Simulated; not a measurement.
# RhLiO2, B3LYP: a self-consistent calculation at fixed positions

Program: an electronic-structure code (development build), plane waves with its own PAW datasets. The cell matches entry 1008161 of the Crystallography Open Database, at 1.003 times its volume per atom.

## Input

Lengths are in Å, energies in eV and positions fractional. Keys for the starting density, mixing and convergence are left out.

```yaml
crystal:
  lattice:
    - [3.022857, 0.0, 0.0]
    - [-1.511428, 2.617874, 0.0]
    - [-1.511428, 0.872625, 4.771179]
  atoms:
    - { symbol: Rh, position: [0.0, 0.0, 0.0] }
    - { symbol: Li, position: [0.5, 0.5, 0.5] }
    - { symbol: O, position: [0.25, 0.75, 0.75] }
    - { symbol: O, position: [0.75, 0.25, 0.25] }
kpoints:
  mp_grid: { grid: [4, 4, 2], shift: [0, 0, 0] }
magnetization:
  spin_polarized: false
scf:
  occupations: { method: cold, width: 0.0126 }
hamiltonian:
  pseudopotentials: { kind: paw }
  xc: b3lyp
basis:
  ecutwfc: 420
```

## Result

The hybrid ran on the mesh above. Its free energy and density were then corrected to a 7×7×4 mesh, by adding the change that a BLYP run showed between the two meshes.

- Free energy: -7759.3848 eV per cell, -1939.8462 eV per atom (its zero depends on the PAW datasets)
- Valence electrons: 32
- k-points at the start of the run: 14
- Spin: not polarised

Electrons near each atom are the smooth valence density's integral over a sphere (radii in Å: Rh 1.40, Li 1.40, O 0.95). The spheres may overlap, only waves up to 11 Å⁻¹ are summed, and the values aren't ionic charges.

| Atom | Electrons |
|---|---|
| Rh 1 | 16.38 |
| Li 2 | 3.30 |
| O 3 | 5.69 |
| O 4 | 5.69 |

Long-wave Fourier components of the smooth valence density, as its integral over the cell times exp(-iG·r), in electrons:

| h k l | d, Å | Re | Im |
|---|---|---|---|
| 0 0 1 | 4.771 | 11.4 | 0.00 |
| 1 -1 -1 | 2.575 | 7.53 | 0.00 |
| 0 1 0 | 2.575 | 7.53 | 0.00 |
| 1 0 0 | 2.575 | 7.53 | 0.00 |
| 1 0 -1 | 2.459 | 2.78 | 0.00 |
| 0 1 1 | 2.459 | 2.78 | 0.00 |
| 1 -1 0 | 2.459 | 2.78 | 0.00 |
| 0 0 2 | 2.386 | 2.75 | 0.00 |
| 0 1 -1 | 2.113 | 15.2 | 0.00 |
| 1 0 1 | 2.113 | 15.2 | 0.00 |
| 1 -1 -2 | 2.113 | 15.2 | 0.00 |
| 1 0 -2 | 1.932 | 4.96 | 0.00 |
| 1 -1 1 | 1.932 | 4.96 | 0.00 |
| 0 1 2 | 1.932 | 4.96 | 0.00 |

This state isn't known to be the ground state.
